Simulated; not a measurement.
# TiNiO3, r2SCAN: a self-consistent calculation at fixed positions

Program: an electronic-structure code (development build), plane waves with its own PAW datasets. The cell is a known structure type with other elements put in, at an estimated volume. It was generated, and needn't be a real material.

## Input

Lengths are in Å, energies in eV and positions fractional. Keys for the starting density, mixing and convergence are left out.

```yaml
crystal:
  lattice:
    - [-3.45521062, 0.0, 0.0]
    - [0.0, -2.46140752, 2.47012706]
    - [0.0, 2.46140752, 2.47012706]
  atoms:
    - { symbol: Ti, position: [0.0, 0.0, 0.0] }
    - { symbol: Ni, position: [0.5, 0.517, 0.517] }
    - { symbol: O, position: [0.0, 0.489, 0.489] }
    - { symbol: O, position: [0.5, 0.99233, 0.50453] }
    - { symbol: O, position: [0.5, 0.50453, 0.99233] }
kpoints:
  mp_grid: { grid: [5, 5, 5], shift: [0.5, 0.5, 0.5] }
magnetization:
  spin_polarized: false
scf:
  occupations: { method: methfessel_paxton, width: 0.2196 }
  lower_state_search: "off"
hamiltonian:
  pseudopotentials: { kind: paw }
  xc: r2scan
basis:
  ecutwfc: 500
```

## Result

- Free energy: -10052.9464 eV per cell, -2010.5893 eV per atom (its zero depends on the PAW datasets)
- Energy extrapolated to zero smearing: -10052.9485 eV per cell
- Valence electrons: 48
- k-points at the start of the run: 27
- Spin: not polarised

Electrons near each atom are the smooth valence density's integral over a sphere (radii in Å: Ti 1.40, Ni 1.38, O 0.95). The spheres may overlap, only waves up to 11 Å⁻¹ are summed, and the values aren't ionic charges.

| Atom | Electrons |
|---|---|
| Ti 1 | 10.44 |
| Ni 2 | 21.27 |
| O 3 | 5.90 |
| O 4 | 5.91 |
| O 5 | 5.91 |

Long-wave Fourier components of the smooth valence density, as the integral over the cell of the density times exp(-iG·r), in electrons:

| h k l | d, Å | Re | Im |
|---|---|---|---|
| 0 0 1 | 3.487 | -11.1 | 1.56 |
| 0 1 0 | 3.487 | -11.1 | 1.56 |
| 1 0 0 | 3.455 | -11.2 | 0.00 |
| 0 1 1 | 2.470 | 14.0 | -2.19 |
| 0 1 -1 | 2.461 | 14.3 | 0.00 |
| 1 0 1 | 2.454 | 14.2 | -1.86 |
| 1 0 -1 | 2.454 | 14.2 | 1.86 |
| 1 1 0 | 2.454 | 14.2 | -1.86 |
| 1 -1 0 | 2.454 | 14.2 | 1.86 |
| 1 1 1 | 2.009 | 3.75 | 2.79 |
| 1 -1 -1 | 2.009 | 3.75 | -2.79 |
| 1 1 -1 | 2.005 | 3.49 | 0.00 |
| 1 -1 1 | 2.005 | 3.49 | 0.00 |
| 0 0 2 | 1.744 | 20.4 | -1.53 |

This state isn't known to be the ground state. Spin polarisation was switched off, and a magnetic state may lie much lower.
